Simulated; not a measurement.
# F6Rb2MnK, a composed functional: a self-consistent calculation at fixed positions

Program: an electronic-structure code (development build), plane waves with its own PAW datasets. The cell is a known structure type with other elements put in, then strained and with its atoms displaced. It was generated, and needn't be a real material.

## Input

Lengths are in Å, energies in eV and positions fractional. Keys for the starting density, mixing and convergence are left out.

```yaml
crystal:
  lattice:
    - [-0.050759, 5.931794, 0.060305]
    - [6.18939, -0.050759, -0.065285]
    - [3.117171, 2.896313, -4.407406]
  atoms:
    - { symbol: F, position: [0.224157, 0.210689, 0.555485] }
    - { symbol: F, position: [0.771049, 0.781415, 0.427291] }
    - { symbol: F, position: [0.206553, 0.204339, 0.015502] }
    - { symbol: F, position: [0.22268, 0.793643, 0.999248] }
    - { symbol: F, position: [0.811375, 0.796175, 0.994003] }
    - { symbol: F, position: [0.777532, 0.192032, 0.027396] }
    - { symbol: Rb, position: [0.244389, 0.739824, 0.505395] }
    - { symbol: Rb, position: [0.761694, 0.253976, 0.50148] }
    - { symbol: Mn, position: [0.005886, 0.004791, 0.990389] }
    - { symbol: K, position: [0.498959, 0.491804, 0.001986] }
kpoints:
  mp_grid: { grid: [4, 4, 4], shift: [0.5, 0.0, 0.0] }
magnetization:
  spin_polarized: false
scf:
  occupations: { method: gaussian, width: 0.0412 }
  lower_state_search: "off"
hamiltonian:
  pseudopotentials: { kind: paw }
  xc: { exchange: slater, correlation: none }
basis:
  ecutwfc: 420
```

## Result

- Free energy: -16060.4125 eV per cell, -1606.0413 eV per atom (its zero depends on the PAW datasets)
- Energy extrapolated to zero smearing: -16060.3932 eV per cell
- Valence electrons: 84
- k-points at the start of the run: 32
- Spin: not polarised

Electrons near each atom are the smooth valence density's integral over a sphere (radii in Å: F 0.96, Rb 1.40, Mn 1.40, K 1.40). The spheres may overlap, only waves up to 11 Å⁻¹ are summed, and the values aren't ionic charges.

| Atom | Electrons |
|---|---|
| F 1 | 6.66 |
| F 2 | 6.66 |
| F 3 | 6.70 |
| F 4 | 6.68 |
| F 5 | 6.75 |
| F 6 | 6.70 |
| Rb 7 | 7.42 |
| Rb 8 | 7.42 |
| Mn 9 | 16.66 |
| K 10 | 7.94 |

Long-wave Fourier components of the smooth valence density, as its integral over the cell times exp(-iG·r), in electrons:

| h k l | d, Å | Re | Im |
|---|---|---|---|
| 0 1 1 | 5.114 | 14.3 | 0.07 |
| 0 1 0 | 5.013 | 15.8 | -0.51 |
| 1 0 0 | 4.965 | 14.7 | -0.76 |
| 1 0 1 | 4.874 | 15.0 | -0.03 |
| 0 0 1 | 4.404 | 20.3 | -1.15 |
| 1 -1 0 | 4.317 | 20.8 | -0.22 |
| 1 1 1 | 4.247 | 21.2 | 2.07 |
| 1 -1 -1 | 3.129 | 14.6 | -1.02 |
| 0 2 1 | 3.094 | 16.0 | 2.03 |
| 1 1 2 | 3.057 | 15.2 | -1.33 |
| 1 1 0 | 3.056 | 15.5 | 0.19 |
| 1 -1 1 | 3.039 | 15.8 | -0.42 |
| 2 0 1 | 2.965 | 15.2 | 2.41 |
| 0 1 2 | 2.674 | 2.28 | -0.27 |

This state isn't known to be the ground state.
